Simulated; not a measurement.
# Fe2Rb2S4, r2SCAN: a self-consistent calculation at fixed positions

Program: an electronic-structure code (development build), plane waves with its own PAW datasets. The cell matches entry 1008339 of the Crystallography Open Database, at 1.016 times its volume per atom.

## Input

Lengths are in Å, energies in eV and positions fractional. Keys for the starting density, mixing and convergence are left out.

```yaml
crystal:
  lattice:
    - [3.63093505, 5.89404866, 0.0]
    - [3.63093505, -5.89404866, 0.0]
    - [2.04505643, 0.0, -5.06170342]
  atoms:
    - { symbol: Fe, position: [0.9976, 0.0024, 0.75], spin: 4.0 }
    - { symbol: Fe, position: [0.0024, 0.9976, 0.25], spin: -4.0 }
    - { symbol: Rb, position: [0.3553, 0.6447, 0.75] }
    - { symbol: Rb, position: [0.6447, 0.3553, 0.25] }
    - { symbol: S, position: [0.2966, 0.0844, 0.9019] }
    - { symbol: S, position: [0.9156, 0.7034, 0.5981] }
    - { symbol: S, position: [0.7034, 0.9156, 0.0981] }
    - { symbol: S, position: [0.0844, 0.2966, 0.4019] }
kpoints:
  mp_grid: { grid: [3, 3, 4], shift: [0.5, 0.5, 0.5] }
magnetization:
  spin_polarized: true
scf:
  occupations: { method: fermi_dirac }
hamiltonian:
  pseudopotentials: { kind: paw }
  xc: r2scan
basis:
  ecutwfc: 500
```

## Result

- Free energy: -19159.5167 eV per cell, -2394.9396 eV per atom (its zero depends on the PAW datasets)
- Energy extrapolated to zero smearing: -19159.5163 eV per cell
- Valence electrons: 74
- k-points at the start of the run: 12
- Spin: collinear
- Total spin moment of the cell: about 0.0 μB

Electrons near each atom are the smooth valence density's integral over a sphere (radii in Å: Fe 1.40, Rb 1.40, S 1.32). The spheres may overlap, only waves up to 11 Å⁻¹ are summed, and the values aren't ionic charges. The spin moments are the program's own, from other spheres that don't overlap.

| Atom | Electrons | Spin moment, μB |
|---|---|---|
| Fe 1 | 15.76 | 3.31 |
| Fe 2 | 15.76 | -3.31 |
| Rb 3 | 7.45 | 0.00 |
| Rb 4 | 7.45 | 0.00 |
| S 5 | 5.40 | 0.00 |
| S 6 | 5.40 | 0.00 |
| S 7 | 5.40 | 0.00 |
| S 8 | 5.40 | 0.00 |

Long-wave Fourier components of the smooth valence density, as its integral over the cell times exp(-iG·r), in electrons:

| h k l | d, Å | Re | Im |
|---|---|---|---|
| 1 -1 0 | 5.894 | 29.9 | 0.00 |
| 0 1 0 | 5.847 | 25.7 | 0.00 |
| 1 0 0 | 5.847 | 25.7 | 0.00 |
| 0 1 1 | 4.647 | -3.40 | 0.00 |
| 1 0 1 | 4.647 | 3.40 | 0.00 |
| 1 -1 1 | 3.840 | -2.86 | 0.00 |
| 1 -1 -1 | 3.840 | 2.86 | 0.00 |
| 1 -2 0 | 3.394 | 30.7 | 0.00 |
| 2 -1 0 | 3.394 | 30.7 | 0.00 |
| 1 1 0 | 3.366 | 24.3 | 0.00 |
| 0 1 -1 | 3.328 | 14.6 | 0.00 |
| 1 0 -1 | 3.328 | -14.6 | 0.00 |
| 1 -2 -1 | 3.103 | 3.09 | 0.00 |
| 2 -1 1 | 3.103 | -3.09 | 0.00 |

This state isn't known to be the ground state.
